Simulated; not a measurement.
# Pt2LuSi2, r2SCAN with spin-orbit coupling: a self-consistent calculation at fixed positions

Program: an electronic-structure code (development build), plane waves with its own PAW datasets. The cell is a known structure type with other elements put in, then strained and with its atoms displaced. It was generated, and needn't be a real material.

## Input

Lengths are in Å, energies in eV and positions fractional. Keys for the starting density, mixing and convergence are left out.

```yaml
crystal:
  lattice:
    - [-0.018738, 4.099385, 0.032541]
    - [4.080652, -0.018738, -0.021637]
    - [2.057651, 2.000177, -4.961519]
  atoms:
    - { symbol: Pt, position: [0.738852, 0.295415, 0.497701] }
    - { symbol: Pt, position: [0.284701, 0.785488, 0.48443] }
    - { symbol: Lu, position: [0.017704, 0.075741, 0.990541] }
    - { symbol: Si, position: [0.344141, 0.299381, 0.285687] }
    - { symbol: Si, position: [0.597307, 0.609225, 0.745881] }
kpoints:
  mp_grid: { grid: [5, 5, 4], shift: [0.0, 0.0, 0.0] }
magnetization:
  noncollinear: true
  spin_orbit: true
scf:
  occupations: { method: fermi_dirac, width: 0.0763 }
hamiltonian:
  pseudopotentials: { kind: paw_fr }
  xc: r2scan
basis:
  ecutwfc: 500
```

## Result

- Free energy: -41022.6125 eV per cell, -8204.5225 eV per atom (its zero depends on the PAW datasets)
- Energy extrapolated to zero smearing: -41022.5857 eV per cell
- Valence electrons: 69
- k-points at the start of the run: 51
- Spin: spinor wavefunctions, with every site's spin moment under 0.01 μB

Electrons near each atom are the smooth valence density's integral over a sphere (radii in Å: Pt 1.40, Lu 1.40, Si 1.40). The spheres may overlap, only waves up to 11 Å⁻¹ are summed, and the values aren't ionic charges.

| Atom | Electrons |
|---|---|
| Pt 1 | 17.53 |
| Pt 2 | 17.71 |
| Lu 3 | 22.82 |
| Si 4 | 4.88 |
| Si 5 | 4.17 |

Long-wave Fourier components of the smooth valence density, as its integral over the cell times exp(-iG·r), in electrons:

| h k l | d, Å | Re | Im |
|---|---|---|---|
| 0 0 1 | 4.966 | -8.95 | -0.36 |
| 1 0 0 | 3.810 | 12.9 | -2.36 |
| 0 1 1 | 3.788 | 16.8 | -8.76 |
| 1 0 1 | 3.768 | 19.6 | -1.26 |
| 0 1 0 | 3.760 | 14.4 | -9.24 |
| 1 -1 0 | 2.905 | -2.88 | 1.98 |
| 1 1 1 | 2.879 | -4.01 | -1.94 |
| 1 0 -1 | 2.596 | 19.8 | -2.80 |
| 0 1 2 | 2.584 | 13.4 | -5.03 |
| 0 1 -1 | 2.558 | 14.0 | -7.39 |
| 1 0 2 | 2.556 | 15.4 | 0.05 |
| 1 -1 -1 | 2.528 | 32.2 | 6.86 |
| 1 1 0 | 2.495 | 29.1 | -14.3 |
| 1 -1 1 | 2.487 | 30.6 | 10.5 |

This state isn't known to be the ground state.
